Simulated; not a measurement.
# Mo2Au8As4, r2SCAN: a self-consistent calculation at fixed positions

Program: an electronic-structure code (development build), plane waves with its own PAW datasets. The cell is a known structure type with other elements put in, then strained and with its atoms displaced. It was generated, and needn't be a real material.

## Input

Lengths are in Å, energies in eV and positions fractional. Keys for the starting density, mixing and convergence are left out.

```yaml
crystal:
  lattice:
    - [-4.146799, 4.093857, 3.690139]
    - [4.136515, -4.373615, 3.981658]
    - [4.04431, 4.271126, -3.992783]
  atoms:
    - { symbol: Mo, position: [0.529235, 0.028989, 0.513165] }
    - { symbol: Mo, position: [0.983145, 0.515217, 0.494954] }
    - { symbol: Au, position: [0.231911, 0.227994, 0.311239] }
    - { symbol: Au, position: [0.783376, 0.082092, 0.020105] }
    - { symbol: Au, position: [0.925255, 0.912549, 0.69476] }
    - { symbol: Au, position: [0.04698, 0.739271, 0.972302] }
    - { symbol: Au, position: [0.738567, 0.423245, 0.994352] }
    - { symbol: Au, position: [0.293166, 0.267662, 0.723192] }
    - { symbol: Au, position: [0.433339, 0.720544, 0.979946] }
    - { symbol: Au, position: [0.560817, 0.581698, 0.309119] }
    - { symbol: As, position: [0.60582, 0.60425, 0.700233] }
    - { symbol: As, position: [0.402217, 0.108444, 0.992482] }
    - { symbol: As, position: [0.886454, 0.861899, 0.264021] }
    - { symbol: As, position: [0.100128, 0.387006, 0.007935] }
kpoints:
  mp_grid: { grid: [4, 3, 3], shift: [0.5, 0.5, 0.0] }
magnetization:
  spin_polarized: false
scf:
  occupations: { method: fermi_dirac, width: 0.0662 }
  lower_state_search: "off"
hamiltonian:
  pseudopotentials: { kind: paw }
  xc: r2scan
basis:
  ecutwfc: 500
```

## Result

- Free energy: -134687.3263 eV per cell, -9620.5233 eV per atom (its zero depends on the PAW datasets)
- Energy extrapolated to zero smearing: -134687.2135 eV per cell
- Valence electrons: 240
- k-points at the start of the run: 18
- Spin: not polarised

Electrons near each atom are the smooth valence density's integral over a sphere (radii in Å: Mo 1.40, Au 1.40, As 1.40). The spheres may overlap, only waves up to 11 Å⁻¹ are summed, and the values aren't ionic charges.

| Atom | Electrons |
|---|---|
| Mo 1 | 12.07 |
| Mo 2 | 12.10 |
| Au 3 | 18.07 |
| Au 4 | 18.16 |
| Au 5 | 18.18 |
| Au 6 | 18.12 |
| Au 7 | 18.27 |
| Au 8 | 18.11 |
| Au 9 | 18.08 |
| Au 10 | 18.17 |
| As 11 | 14.29 |
| As 12 | 14.12 |
| As 13 | 14.18 |
| As 14 | 14.19 |

Long-wave Fourier components of the smooth valence density, as its integral over the cell times exp(-iG·r), in electrons:

| h k l | d, Å | Re | Im |
|---|---|---|---|
| 1 -1 0 | 5.916 | 41.0 | -5.33 |
| 0 1 -1 | 5.858 | 0.93 | -3.28 |
| 0 0 1 | 5.770 | 42.7 | 4.53 |
| 1 0 -1 | 5.601 | 2.40 | 2.89 |
| 0 1 0 | 5.578 | -6.02 | 1.02 |
| 1 0 0 | 5.449 | -0.55 | 7.04 |
| 1 -1 1 | 4.173 | -20.7 | 2.62 |
| 1 -1 -1 | 4.090 | -34.4 | 4.65 |
| 1 1 -1 | 3.828 | 30.8 | -1.72 |
| 1 -2 1 | 3.460 | -1.15 | 8.78 |
| 0 1 -2 | 3.406 | -1.67 | 7.52 |
| 1 -2 0 | 3.376 | 0.71 | -1.01 |
| 1 0 -2 | 3.331 | -9.81 | 12.9 |
| 2 -1 -1 | 3.301 | 2.04 | -1.54 |

This state isn't known to be the ground state.
